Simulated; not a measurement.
# V5P4, a composed functional: a self-consistent calculation at fixed positions

Program: an electronic-structure code (development build), plane waves with its own PAW datasets. The cell is a known structure type with other elements put in, then strained and with its atoms displaced. It was generated, and needn't be a real material.

## Input

Lengths are in Å, energies in eV and positions fractional. Keys for the starting density, mixing and convergence are left out.

```yaml
crystal:
  lattice:
    - [-0.029885, -0.047215, 3.133975]
    - [4.678643, -4.602241, 1.591741]
    - [4.619373, 4.513086, -1.677115]
  atoms:
    - { symbol: V, position: [0.005026, 0.014585, 0.999152] }
    - { symbol: P, position: [0.259114, 0.757419, 0.317059] }
    - { symbol: P, position: [0.036615, 0.675841, 0.765931] }
    - { symbol: P, position: [0.7198, 0.229053, 0.657262] }
    - { symbol: P, position: [0.921075, 0.338913, 0.236981] }
    - { symbol: V, position: [0.403796, 0.945527, 0.687385] }
    - { symbol: V, position: [0.325738, 0.301722, 0.962056] }
    - { symbol: V, position: [0.593212, 0.076731, 0.330731] }
    - { symbol: V, position: [0.755099, 0.676197, 0.05499] }
kpoints:
  mp_grid: { grid: [6, 3, 3], shift: [0.5, 0.5, 0.0] }
magnetization:
  spin_polarized: false
scf:
  occupations: { method: fermi_dirac }
  lower_state_search: "off"
hamiltonian:
  pseudopotentials: { kind: paw }
  xc: { exchange: r2scan, correlation: pbesol }
basis:
  ecutwfc: 500
```

## Result

- Free energy: -17655.3723 eV per cell, -1961.7080 eV per atom (its zero depends on the PAW datasets)
- Energy extrapolated to zero smearing: -17655.2979 eV per cell
- Valence electrons: 85
- k-points at the start of the run: 27
- Spin: not polarised

Electrons near each atom are the smooth valence density's integral over a sphere (radii in Å: V 1.40, P 1.39). The spheres may overlap, only waves up to 11 Å⁻¹ are summed, and the values aren't ionic charges.

| Atom | Electrons |
|---|---|
| V 1 | 12.63 |
| P 2 | 4.77 |
| P 3 | 4.81 |
| P 4 | 4.82 |
| P 5 | 4.94 |
| V 6 | 12.55 |
| V 7 | 12.57 |
| V 8 | 12.50 |
| V 9 | 12.61 |

Long-wave Fourier components of the smooth valence density, as its integral over the cell times exp(-iG·r), in electrons:

| h k l | d, Å | Re | Im |
|---|---|---|---|
| 0 1 0 | 6.555 | 20.8 | -2.99 |
| 0 0 1 | 6.426 | 20.6 | -0.86 |
| 0 1 1 | 4.648 | -8.05 | 2.12 |
| 0 1 -1 | 4.532 | -3.99 | -2.64 |
| 0 2 0 | 3.277 | 1.86 | -5.30 |
| 0 0 2 | 3.213 | 6.31 | -0.59 |
| 1 1 -1 | 2.989 | -8.36 | 0.64 |
| 1 0 -1 | 2.986 | 0.33 | 1.04 |
| 1 1 0 | 2.951 | -11.1 | 2.38 |
| 0 2 1 | 2.950 | -16.9 | 0.56 |
| 1 0 0 | 2.933 | -6.14 | 0.95 |
| 0 1 2 | 2.914 | 5.26 | -0.73 |
| 0 2 -1 | 2.890 | 4.43 | -3.30 |
| 0 1 -2 | 2.857 | -14.7 | -4.24 |

This state isn't known to be the ground state.
